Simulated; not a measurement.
# Bi2O2I2Si4Re4La2, a composed functional: a self-consistent calculation at fixed positions

Program: an electronic-structure code (development build), plane waves with its own PAW datasets. The cell is a stack of two films. It was generated, and needn't be a real material.

## Input

Lengths are in Å, energies in eV and positions fractional. Keys for the starting density, mixing and convergence are left out.

```yaml
crystal:
  lattice:
    - [4.134709, 0.006398, -0.0406]
    - [0.006469, 4.219775, -0.069333]
    - [-0.205458, -0.347022, 20.765612]
  atoms:
    - { symbol: Bi, position: [0.38868, 0.84304, 0.271387] }
    - { symbol: Bi, position: [0.875377, 0.362378, 0.157053] }
    - { symbol: O, position: [0.389956, 0.356314, 0.211673] }
    - { symbol: O, position: [0.885253, 0.858815, 0.214496] }
    - { symbol: I, position: [0.373271, 0.857219, 0.074675] }
    - { symbol: I, position: [0.884731, 0.37574, 0.355601] }
    - { symbol: Si, position: [0.355747, 0.741979, 0.476947] }
    - { symbol: Si, position: [0.358228, 0.255457, 0.698941] }
    - { symbol: Re, position: [0.84975, 0.239427, 0.631377] }
    - { symbol: Re, position: [0.864191, 0.758059, 0.55245] }
    - { symbol: Re, position: [0.368861, 0.75666, 0.628688] }
    - { symbol: Re, position: [0.347355, 0.241591, 0.549403] }
    - { symbol: La, position: [0.348166, 0.74373, 0.943098] }
    - { symbol: La, position: [0.859602, 0.754288, 0.76319] }
    - { symbol: Si, position: [0.83065, 0.27166, 0.89017] }
    - { symbol: Si, position: [0.350886, 0.256019, 0.817383] }
kpoints:
  mp_grid: { grid: [4, 4, 1], shift: [0.0, 0.5, 0.0] }
magnetization:
  spin_polarized: false
scf:
  occupations: { method: fermi_dirac }
  lower_state_search: "off"
hamiltonian:
  pseudopotentials: { kind: paw }
  xc: { exchange: { pbe: 0.75, rpbe: 0.25 }, correlation: lda }
basis:
  ecutwfc: 420
```

## Result

- Free energy: -100373.3382 eV per cell, -6273.3336 eV per atom (its zero depends on the PAW datasets)
- Energy extrapolated to zero smearing: -100373.1928 eV per cell
- Valence electrons: 174
- k-points at the start of the run: 8
- Spin: not polarised

Electrons near each atom are the smooth valence density's integral over a sphere (radii in Å: Bi 1.40, O 0.95, I 1.40, Si 1.40, Re 1.40, La 1.40). The spheres may overlap, only waves up to 11 Å⁻¹ are summed, and the values aren't ionic charges.

| Atom | Electrons |
|---|---|
| Bi 1 | 12.56 |
| Bi 2 | 12.63 |
| O 3 | 5.63 |
| O 4 | 5.62 |
| I 5 | 15.30 |
| I 6 | 15.13 |
| Si 7 | 3.35 |
| Si 8 | 3.82 |
| Re 9 | 13.88 |
| Re 10 | 13.81 |
| Re 11 | 13.89 |
| Re 12 | 13.75 |
| La 13 | 8.32 |
| La 14 | 8.27 |
| Si 15 | 3.31 |
| Si 16 | 3.43 |

Long-wave Fourier components of the smooth valence density, as its integral over the cell times exp(-iG·r), in electrons:

| h k l | d, Å | Re | Im |
|---|---|---|---|
| 0 0 1 | 20.754 | -24.4 | -4.80 |
| 0 0 2 | 10.377 | -6.34 | -43.7 |
| 0 0 3 | 6.918 | 3.79 | 33.7 |
| 0 0 4 | 5.189 | -16.9 | -21.4 |
| 0 1 0 | 4.218 | -0.36 | 9.89 |
| 0 1 -1 | 4.160 | 9.61 | 6.88 |
| 0 0 5 | 4.151 | 9.11 | 13.9 |
| 1 0 0 | 4.134 | -2.52 | -3.01 |
| 0 1 1 | 4.107 | 2.28 | 15.6 |
| 1 0 -1 | 4.070 | -10.1 | -8.70 |
| 1 0 1 | 4.039 | -9.57 | -10.4 |
| 0 1 -2 | 3.953 | 0.12 | 15.3 |
| 1 0 -2 | 3.867 | -2.67 | -18.4 |
| 0 1 2 | 3.863 | 8.40 | -3.77 |

This state isn't known to be the ground state.
